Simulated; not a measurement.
# In2HgSe4, a composed functional: a self-consistent calculation at fixed positions

Program: an electronic-structure code (development build), plane waves with its own PAW datasets. The cell is a known structure type with other elements put in, then strained and with its atoms displaced. It was generated, and needn't be a real material.

## Input

Lengths are in Å, energies in eV and positions fractional. Keys for the starting density, mixing and convergence are left out.

```yaml
crystal:
  lattice:
    - [-0.112382, 5.699296, -0.060198]
    - [5.921948, -0.112382, -0.150988]
    - [3.055746, 2.853646, -6.157317]
  atoms:
    - { symbol: In, position: [0.76325, 0.259255, 0.496576] }
    - { symbol: Hg, position: [0.002421, 0.999699, 0.000921] }
    - { symbol: Se, position: [0.351451, 0.431776, 0.733047] }
    - { symbol: Se, position: [0.609698, 0.080643, 0.285456] }
    - { symbol: Se, position: [0.923974, 0.861749, 0.724109] }
    - { symbol: Se, position: [0.13423, 0.620117, 0.272637] }
    - { symbol: In, position: [0.503761, 0.493258, 0.993748] }
kpoints:
  mp_grid: { grid: [4, 4, 3], shift: [0.5, 0.0, 0.0] }
magnetization:
  spin_polarized: false
scf:
  occupations: { method: fermi_dirac, width: 0.0128 }
  lower_state_search: "off"
hamiltonian:
  pseudopotentials: { kind: paw }
  xc: { exchange: r2scan, correlation: pbe }
basis:
  ecutwfc: 500
```

## Result

- Free energy: -46963.3529 eV per cell, -6709.0504 eV per atom (its zero depends on the PAW datasets)
- Energy extrapolated to zero smearing: -46963.3529 eV per cell
- Valence electrons: 110
- k-points at the start of the run: 24
- Spin: not polarised

Electrons near each atom are the smooth valence density's integral over a sphere (radii in Å: In 1.40, Hg 1.40, Se 1.40). The spheres may overlap, only waves up to 11 Å⁻¹ are summed, and the values aren't ionic charges.

| Atom | Electrons |
|---|---|
| In 1 | 11.42 |
| Hg 2 | 18.59 |
| Se 3 | 15.02 |
| Se 4 | 15.03 |
| Se 5 | 15.02 |
| Se 6 | 15.13 |
| In 7 | 11.36 |

Long-wave Fourier components of the smooth valence density, as the integral over the cell of the density times exp(-iG·r), in electrons:

| h k l | d, Å | Re | Im |
|---|---|---|---|
| 0 0 1 | 6.045 | 8.40 | 0.29 |
| 0 1 1 | 5.422 | 3.56 | 3.00 |
| 0 1 0 | 5.208 | 4.16 | -3.14 |
| 1 0 1 | 5.196 | 8.84 | -5.91 |
| 1 0 0 | 5.109 | 9.82 | 3.96 |
| 1 -1 0 | 4.185 | 13.0 | 4.18 |
| 1 1 1 | 4.023 | 14.9 | 3.21 |
| 1 -1 -1 | 3.474 | 30.2 | -46.4 |
| 1 1 2 | 3.430 | 27.1 | -47.0 |
| 0 1 2 | 3.412 | 9.64 | -13.8 |
| 1 -1 1 | 3.409 | 33.6 | 42.9 |
| 1 0 2 | 3.324 | 2.42 | 9.40 |
| 1 1 0 | 3.274 | 30.4 | 43.5 |
| 1 0 -1 | 3.256 | 1.90 | -12.1 |

This state isn't known to be the ground state.
